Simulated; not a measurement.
# Cr3Te6, r2SCAN: a self-consistent calculation at fixed positions

Program: an electronic-structure code (development build), plane waves with its own PAW datasets. The cell is a known structure type with other elements put in, then strained and with its atoms displaced. It was generated, and needn't be a real material.

## Input

Lengths are in Å, energies in eV and positions fractional. Keys for the starting density, mixing and convergence are left out.

```yaml
crystal:
  lattice:
    - [2.654379, 4.556431, 0.008963]
    - [-2.606823, 4.528975, 0.047359]
    - [-0.055145, 0.046702, 7.505354]
  atoms:
    - { symbol: Cr, position: [0.517444, 0.985672, 0.848838] }
    - { symbol: Cr, position: [0.00439, 0.529021, 0.17565] }
    - { symbol: Cr, position: [0.482114, 0.51221, 0.505196] }
    - { symbol: Te, position: [0.178027, 0.665507, 0.860747] }
    - { symbol: Te, position: [0.347618, 0.826681, 0.174621] }
    - { symbol: Te, position: [0.167317, 0.166465, 0.517906] }
    - { symbol: Te, position: [0.847568, 0.32837, 0.833139] }
    - { symbol: Te, position: [0.647581, 0.156121, 0.193059] }
    - { symbol: Te, position: [0.816343, 0.84004, 0.494081] }
kpoints:
  mp_grid: { grid: [4, 4, 3], shift: [0.5, 0.0, 0.5] }
magnetization:
  spin_polarized: false
scf:
  occupations: { method: fermi_dirac }
  lower_state_search: "off"
hamiltonian:
  pseudopotentials: { kind: paw }
  xc: r2scan
basis:
  ecutwfc: 500
```

## Result

- Free energy: -52105.6677 eV per cell, -5789.5186 eV per atom (its zero depends on the PAW datasets)
- Energy extrapolated to zero smearing: -52105.4103 eV per cell
- Valence electrons: 138
- k-points at the start of the run: 24
- Spin: not polarised

Electrons near each atom are the smooth valence density's integral over a sphere (radii in Å: Cr 1.40, Te 1.40). The spheres may overlap, only waves up to 11 Å⁻¹ are summed, and the values aren't ionic charges.

| Atom | Electrons |
|---|---|
| Cr 1 | 13.06 |
| Cr 2 | 13.14 |
| Cr 3 | 13.08 |
| Te 4 | 14.24 |
| Te 5 | 14.27 |
| Te 6 | 14.24 |
| Te 7 | 14.22 |
| Te 8 | 14.30 |
| Te 9 | 14.28 |

Long-wave Fourier components of the smooth valence density, as its integral over the cell times exp(-iG·r), in electrons:

| h k l | d, Å | Re | Im |
|---|---|---|---|
| 0 0 1 | 7.504 | -0.24 | -2.30 |
| 1 0 0 | 4.573 | -2.31 | -1.02 |
| 1 1 0 | 4.542 | -2.24 | 2.58 |
| 0 1 0 | 4.532 | 1.88 | 4.25 |
| 1 0 -1 | 3.917 | -0.04 | -5.05 |
| 0 1 1 | 3.912 | 2.51 | 2.11 |
| 1 1 1 | 3.908 | 6.16 | 2.92 |
| 1 0 1 | 3.894 | 0.61 | 1.54 |
| 1 1 -1 | 3.865 | -5.64 | -0.45 |
| 0 1 -1 | 3.847 | -4.77 | 4.55 |
| 0 0 2 | 3.752 | 0.35 | 3.39 |
| 0 1 2 | 2.917 | -1.60 | 3.79 |
| 1 1 2 | 2.911 | -2.01 | 1.71 |
| 1 0 -2 | 2.910 | 3.60 | -4.18 |

This state isn't known to be the ground state.
